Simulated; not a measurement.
# Ni2Mn, PBEsol: a self-consistent calculation at fixed positions

Program: an electronic-structure code (development build), plane waves with its own PAW datasets. The cell is a known structure type with other elements put in, at an estimated volume, with no exact symmetry. It was generated, and needn't be a real material.

## Input

Lengths are in Å, energies in eV and positions fractional. Keys for the starting density, mixing and convergence are left out.

```yaml
crystal:
  lattice:
    - [2.65608453, 0.10825562, 0.07897799]
    - [-1.3429774, 2.14460832, -0.06245404]
    - [0.46450307, -0.01753568, 6.24162841]
  atoms:
    - { symbol: Ni, position: [0.022848384, 0.044287596, 0.989082868], spin: 1.13, spin_axis: [-0.20032, -0.97542, -0.0918] }
    - { symbol: Mn, position: [0.33571845, 0.683589607, 0.346114331], spin: 2.54, spin_axis: [-0.75889, 0.43902, 0.48098] }
    - { symbol: Ni, position: [0.657814082, 0.344741088, 0.673807236], spin: 1.13, spin_axis: [-0.04871, 0.05686, -0.99719] }
kpoints:
  mp_grid: { grid: [8, 8, 3], shift: [0.0, 0.5, 0.5] }
magnetization:
  noncollinear: true
  spin_orbit: false
scf:
  occupations: { method: fermi_dirac, width: 0.0737 }
hamiltonian:
  pseudopotentials: { kind: paw }
  xc: pbesol
basis:
  ecutwfc: 420
```

## Result

The moments were held by a constraint that the input above leaves out: spin_locking {"lock_directions": true}.

- Free energy: -15478.0110 eV per cell, -5159.3370 eV per atom (its zero depends on the PAW datasets)
- Energy extrapolated to zero smearing: -15477.9591 eV per cell
- Valence electrons: 51
- k-points at the start of the run: 192
- Spin: spinor wavefunctions
- Total spin moment of the cell: about (-2.0, 1.2, 1.3) μB

Electrons near each atom are the smooth valence density's integral over a sphere (radii in Å: Ni 1.38, Mn 1.40). The spheres may overlap, only waves up to 11 Å⁻¹ are summed, and the values aren't ionic charges. The spin moments are the program's own, under a smooth weight round each atom that overlaps its neighbours', so an atom can show some of a neighbour's spin and they needn't add up to the total.

| Atom | Electrons | Spin moment (x, y, z), μB |
|---|---|---|
| Ni 1 | 17.73 | -0.01, 0.01, 0.01 |
| Mn 2 | 14.65 | -1.86, 1.07, 1.18 |
| Ni 3 | 17.84 | -0.03, 0.02, 0.02 |

Long-wave Fourier components of the smooth valence density, as its integral over the cell times exp(-iG·r), in electrons:

| h k l | d, Å | Re | Im |
|---|---|---|---|
| 0 0 1 | 6.224 | 1.26 | 4.80 |
| 0 0 2 | 3.112 | 1.99 | 0.49 |
| 1 0 0 | 2.301 | 0.78 | 0.76 |
| 1 -1 0 | 2.231 | 2.10 | -2.21 |
| 1 0 1 | 2.218 | 2.32 | -3.23 |
| 0 1 0 | 2.197 | 1.21 | -4.95 |
| 1 -1 1 | 2.168 | 30.0 | 3.25 |
| 1 0 -1 | 2.103 | 29.2 | -0.69 |
| 0 1 -1 | 2.083 | 0.97 | -0.79 |
| 0 0 3 | 2.075 | 28.7 | -1.10 |
| 0 1 1 | 2.061 | 28.6 | -4.89 |
| 1 -1 -1 | 2.038 | 1.18 | 1.72 |
| 1 0 2 | 1.927 | 27.3 | -1.66 |
| 1 -1 2 | 1.902 | 0.35 | 5.27 |
